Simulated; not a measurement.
# Fe2Si2Tm, PBE: a self-consistent calculation at fixed positions

Program: an electronic-structure code (development build), plane waves with its own PAW datasets. The cell is a known structure type with other elements put in, then strained and with its atoms displaced. It was generated, and needn't be a real material.

## Input

Lengths are in Å, energies in eV and positions fractional. Keys for the starting density, mixing and convergence are left out.

```yaml
crystal:
  lattice:
    - [-0.004879, 3.841953, 0.033935]
    - [3.911415, -0.004879, -0.034922]
    - [1.999781, 1.873339, -5.011856]
  atoms:
    - { symbol: Fe, position: [0.727684, 0.272463, 0.492747] }
    - { symbol: Fe, position: [0.209057, 0.722182, 0.490358] }
    - { symbol: Si, position: [0.358225, 0.413679, 0.261955] }
    - { symbol: Si, position: [0.573927, 0.638877, 0.706636] }
    - { symbol: Tm, position: [0.947732, 0.992929, 0.022915] }
kpoints:
  mp_grid: { grid: [5, 5, 4], shift: [0.0, 0.0, 0.0] }
magnetization:
  spin_polarized: false
scf:
  occupations: { method: fermi_dirac }
  lower_state_search: "off"
hamiltonian:
  pseudopotentials: { kind: paw }
  xc: pbe
basis:
  ecutwfc: 420
```

## Result

- Free energy: -23145.9916 eV per cell, -4629.1983 eV per atom (its zero depends on the PAW datasets)
- Energy extrapolated to zero smearing: -23145.7445 eV per cell
- Valence electrons: 63
- k-points at the start of the run: 51
- Spin: not polarised

Electrons near each atom are the smooth valence density's integral over a sphere (radii in Å: Fe 1.40, Si 1.40, Tm 1.40). The spheres may overlap, only waves up to 11 Å⁻¹ are summed, and the values aren't ionic charges.

| Atom | Electrons |
|---|---|
| Fe 1 | 16.34 |
| Fe 2 | 16.43 |
| Si 3 | 4.14 |
| Si 4 | 4.05 |
| Tm 5 | 20.90 |

Long-wave Fourier components of the smooth valence density, as its integral over the cell times exp(-iG·r), in electrons:

| h k l | d, Å | Re | Im |
|---|---|---|---|
| 0 0 1 | 5.010 | -9.70 | -4.41 |
| 0 1 1 | 3.666 | 19.9 | -1.32 |
| 0 1 0 | 3.621 | 10.8 | 1.15 |
| 1 0 0 | 3.608 | 15.3 | 5.32 |
| 1 0 1 | 3.566 | 13.9 | 2.29 |
| 1 -1 0 | 2.744 | -5.45 | 0.91 |
| 1 1 1 | 2.737 | -4.40 | -2.04 |
| 0 1 2 | 2.563 | 11.5 | -3.85 |
| 1 0 -1 | 2.543 | 12.5 | 6.41 |
| 0 1 -1 | 2.517 | 17.8 | 2.25 |
| 0 0 2 | 2.505 | 32.5 | -2.04 |
| 1 0 2 | 2.499 | 16.4 | 1.44 |
| 1 -1 -1 | 2.433 | 31.9 | 8.14 |
| 1 1 2 | 2.402 | 31.2 | 7.11 |

This state isn't known to be the ground state.
